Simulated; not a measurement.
# FeNaF3BiCo3N, r2SCAN: a self-consistent calculation at fixed positions

Program: an electronic-structure code (development build), plane waves with its own PAW datasets. The cell is a stack of two films. It was generated, and needn't be a real material.

## Input

Lengths are in Å, energies in eV and positions fractional. Keys for the starting density, mixing and convergence are left out.

```yaml
crystal:
  lattice:
    - [3.906034, 0.011993, 0.011148]
    - [-0.014429, -4.69613, 0.001543]
    - [0.020819, -0.002396, 7.2722]
  atoms:
    - { symbol: Fe, position: [0.971487, 0.551079, 0.299964], spin: 4.0 }
    - { symbol: Na, position: [0.480449, 0.023915, 0.320768] }
    - { symbol: F, position: [0.950455, 0.786182, 0.081689] }
    - { symbol: F, position: [0.003478, 0.25908, 0.115564] }
    - { symbol: F, position: [0.493054, 0.50912, 0.310399] }
    - { symbol: Bi, position: [0.722512, 0.186936, 0.613947] }
    - { symbol: Co, position: [0.689781, 0.638029, 0.837589], spin: 3.0 }
    - { symbol: Co, position: [0.213046, 0.659671, 0.605383], spin: 3.0 }
    - { symbol: Co, position: [0.151865, 0.163406, 0.866722], spin: 3.0 }
    - { symbol: "N", position: [0.215368, 0.679334, 0.858947] }
kpoints:
  mp_grid: { grid: [5, 4, 3], shift: [0.0, 0.0, 0.0] }
magnetization:
  spin_polarized: true
scf:
  occupations: { method: fermi_dirac }
hamiltonian:
  pseudopotentials: { kind: paw }
  xc: r2scan
basis:
  ecutwfc: 500
```

## Result

- Free energy: -36590.1205 eV per cell, -3659.0120 eV per atom (its zero depends on the PAW datasets)
- Energy extrapolated to zero smearing: -36590.0491 eV per cell
- Valence electrons: 117
- k-points at the start of the run: 31
- Spin: collinear
- Total spin moment of the cell: about 1.3 μB

Electrons near each atom are the smooth valence density's integral over a sphere (radii in Å: Fe 1.40, Na 1.40, F 0.96, Bi 1.40, Co 1.39, N 1.02). The spheres may overlap, only waves up to 11 Å⁻¹ are summed, and the values aren't ionic charges. The spin moments are the program's own, from other spheres that don't overlap.

| Atom | Electrons | Spin moment, μB |
|---|---|---|
| Fe 1 | 15.92 | 3.22 |
| Na 2 | 8.52 | -0.01 |
| F 3 | 6.76 | 0.03 |
| F 4 | 6.79 | 0.04 |
| F 5 | 6.80 | 0.08 |
| Bi 6 | 13.07 | 0.01 |
| Co 7 | 16.81 | -1.72 |
| Co 8 | 16.78 | 1.63 |
| Co 9 | 16.40 | -1.91 |
| N 10 | 4.85 | -0.14 |

Long-wave Fourier components of the smooth valence density, as its integral over the cell times exp(-iG·r), in electrons:

| h k l | d, Å | Re | Im |
|---|---|---|---|
| 0 0 1 | 7.272 | -0.37 | 12.0 |
| 0 1 0 | 4.696 | -17.9 | 7.93 |
| 0 1 1 | 3.946 | 3.69 | 1.59 |
| 0 1 -1 | 3.944 | 7.95 | -7.19 |
| 1 0 0 | 3.906 | 16.6 | -3.17 |
| 0 0 2 | 3.636 | -18.7 | 12.6 |
| 1 0 1 | 3.449 | 16.7 | -1.60 |
| 1 0 -1 | 3.433 | 8.02 | 5.02 |
| 1 -1 0 | 3.012 | -6.86 | -2.31 |
| 1 1 0 | 2.994 | -6.00 | -5.49 |
| 0 1 2 | 2.876 | 10.9 | -6.58 |
| 0 1 -2 | 2.874 | 10.7 | 1.65 |
| 1 -1 1 | 2.787 | 26.1 | 10.3 |
| 1 -1 -1 | 2.779 | 38.5 | -16.2 |

This state isn't known to be the ground state.
